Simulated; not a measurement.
# F12Sb2Cd, PBE: a self-consistent calculation at fixed positions

Program: an electronic-structure code (development build), plane waves with its own PAW datasets. The cell is a known structure type with other elements put in, at an estimated volume. It was generated, and needn't be a real material.

## Input

Lengths are in Å, energies in eV and positions fractional. Keys for the starting density, mixing and convergence are left out.

```yaml
crystal:
  lattice:
    - [5.288434, 0.0, 0.0]
    - [2.615909, 5.033684, 0.0]
    - [0.131531, 2.755711, 8.65094]
  atoms:
    - { symbol: F, position: [0.958, 0.2364, 0.5706] }
    - { symbol: F, position: [0.042, 0.7636, 0.4294] }
    - { symbol: F, position: [0.975, 0.2397, 0.8626] }
    - { symbol: F, position: [0.025, 0.7603, 0.1374] }
    - { symbol: Sb, position: [0.23136, 0.99248, 0.76257] }
    - { symbol: Sb, position: [0.76864, 0.00752, 0.23743] }
    - { symbol: F, position: [0.519, 0.7717, 0.9325] }
    - { symbol: F, position: [0.481, 0.2283, 0.0675] }
    - { symbol: Cd, position: [0.5, 0.5, 0.5] }
    - { symbol: F, position: [0.4715, 0.7789, 0.631] }
    - { symbol: F, position: [0.5285, 0.2211, 0.369] }
    - { symbol: F, position: [0.05, 0.7649, 0.7903] }
    - { symbol: F, position: [0.95, 0.2351, 0.2097] }
    - { symbol: F, position: [0.4104, 0.232, 0.6904] }
    - { symbol: F, position: [0.5896, 0.768, 0.3096] }
kpoints:
  mp_grid: { grid: [4, 4, 2], shift: [0.5, 0.5, 0.0] }
magnetization:
  spin_polarized: false
scf:
  occupations: { method: fermi_dirac, width: 0.1239 }
  lower_state_search: "off"
hamiltonian:
  pseudopotentials: { kind: paw }
  xc: pbe
basis:
  ecutwfc: 420
```

## Result

- Free energy: -30923.9596 eV per cell, -2061.5973 eV per atom (its zero depends on the PAW datasets)
- Energy extrapolated to zero smearing: -30923.9596 eV per cell
- Valence electrons: 134
- k-points at the start of the run: 16
- Spin: not polarised

Electrons near each atom are the smooth valence density's integral over a sphere (radii in Å: F 0.96, Sb 1.40, Cd 1.40). The spheres may overlap, only waves up to 11 Å⁻¹ are summed, and the values aren't ionic charges.

| Atom | Electrons |
|---|---|
| F 1 | 6.74 |
| F 2 | 6.74 |
| F 3 | 6.71 |
| F 4 | 6.71 |
| Sb 5 | 14.05 |
| Sb 6 | 14.05 |
| F 7 | 6.71 |
| F 8 | 6.71 |
| Cd 9 | 18.70 |
| F 10 | 6.74 |
| F 11 | 6.74 |
| F 12 | 6.70 |
| F 13 | 6.70 |
| F 14 | 6.74 |
| F 15 | 6.74 |

Long-wave Fourier components of the smooth valence density, as the integral over the cell of the density times exp(-iG·r), in electrons:

| h k l | d, Å | Re | Im |
|---|---|---|---|
| 0 0 1 | 8.651 | -18.3 | 0.00 |
| 0 1 1 | 4.868 | 16.8 | 0.00 |
| 0 1 0 | 4.796 | 14.7 | 0.00 |
| 1 0 0 | 4.651 | -12.6 | 0.00 |
| 1 1 0 | 4.610 | 20.9 | 0.00 |
| 1 1 1 | 4.370 | 13.0 | 0.00 |
| 1 0 -1 | 4.343 | -12.2 | 0.00 |
| 0 0 2 | 4.325 | -12.1 | 0.00 |
| 1 0 1 | 3.888 | 44.5 | 0.00 |
| 0 1 2 | 3.845 | -44.5 | 0.00 |
| 1 1 -1 | 3.822 | -43.6 | 0.00 |
| 0 1 -1 | 3.741 | 16.8 | 0.00 |
| 1 1 2 | 3.442 | 16.4 | 0.00 |
| 1 0 -2 | 3.400 | -18.5 | 0.00 |

This state isn't known to be the ground state.
